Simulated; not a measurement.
# ZrK2B2F6, PBE: a self-consistent calculation at fixed positions

Program: an electronic-structure code (development build), plane waves with its own PAW datasets. The cell is a known structure type with other elements put in, then strained and with its atoms displaced. It was generated, and needn't be a real material.

## Input

Lengths are in Å, energies in eV and positions fractional. Keys for the starting density, mixing and convergence are left out.

```yaml
crystal:
  lattice:
    - [2.862097, 4.771017, 0.011213]
    - [-2.821645, 4.747663, 0.041115]
    - [-0.046534, -3.1395, 6.116221]
  atoms:
    - { symbol: Zr, position: [0.999318, 0.016871, 0.986372] }
    - { symbol: K, position: [0.229781, 0.201004, 0.653143] }
    - { symbol: K, position: [0.761596, 0.809225, 0.37186] }
    - { symbol: B, position: [0.415574, 0.377498, 0.219312] }
    - { symbol: B, position: [0.597237, 0.59177, 0.796624] }
    - { symbol: F, position: [0.250465, 0.289532, 0.212033] }
    - { symbol: F, position: [0.685597, 0.291812, 0.252073] }
    - { symbol: F, position: [0.227149, 0.673029, 0.196043] }
    - { symbol: F, position: [0.276945, 0.750699, 0.789638] }
    - { symbol: F, position: [0.724919, 0.731206, 0.769543] }
    - { symbol: F, position: [0.71498, 0.318252, 0.779766] }
kpoints:
  mp_grid: { grid: [4, 4, 3], shift: [0.5, 0.0, 0.0] }
magnetization:
  spin_polarized: false
scf:
  occupations: { method: fermi_dirac }
  lower_state_search: "off"
hamiltonian:
  pseudopotentials: { kind: paw }
  xc: pbe
basis:
  ecutwfc: 420
```

## Result

- Free energy: -12416.5232 eV per cell, -1128.7748 eV per atom (its zero depends on the PAW datasets)
- Energy extrapolated to zero smearing: -12416.3591 eV per cell
- Valence electrons: 78
- k-points at the start of the run: 24
- Spin: not polarised

Electrons near each atom are the smooth valence density's integral over a sphere (radii in Å: Zr 1.40, K 1.40, B 1.15, F 0.96). The spheres may overlap, only waves up to 11 Å⁻¹ are summed, and the values aren't ionic charges.

| Atom | Electrons |
|---|---|
| Zr 1 | 10.21 |
| K 2 | 7.88 |
| K 3 | 7.87 |
| B 4 | 6.48 |
| B 5 | 5.19 |
| F 6 | 6.99 |
| F 7 | 6.89 |
| F 8 | 6.78 |
| F 9 | 6.79 |
| F 10 | 6.85 |
| F 11 | 6.91 |

Long-wave Fourier components of the smooth valence density, as its integral over the cell times exp(-iG·r), in electrons:

| h k l | d, Å | Re | Im |
|---|---|---|---|
| 0 0 1 | 6.133 | 8.85 | 1.74 |
| 1 0 0 | 4.729 | 1.56 | -0.38 |
| 0 1 0 | 4.718 | 0.63 | -0.96 |
| 1 1 -1 | 4.595 | 0.53 | -1.82 |
| 1 0 -1 | 4.330 | 10.4 | -3.19 |
| 0 1 -1 | 4.272 | 8.63 | -2.73 |
| 1 1 0 | 4.246 | 8.85 | 1.22 |
| 0 1 1 | 3.366 | -3.38 | 3.15 |
| 1 0 1 | 3.347 | 1.00 | -3.99 |
| 1 1 -2 | 3.289 | -2.18 | -5.47 |
| 0 0 2 | 3.067 | -27.3 | 1.70 |
| 1 0 -2 | 2.947 | 27.7 | 1.22 |
| 1 1 1 | 2.927 | 26.7 | 0.57 |
| 0 1 -2 | 2.913 | 24.1 | -0.61 |

This state isn't known to be the ground state.
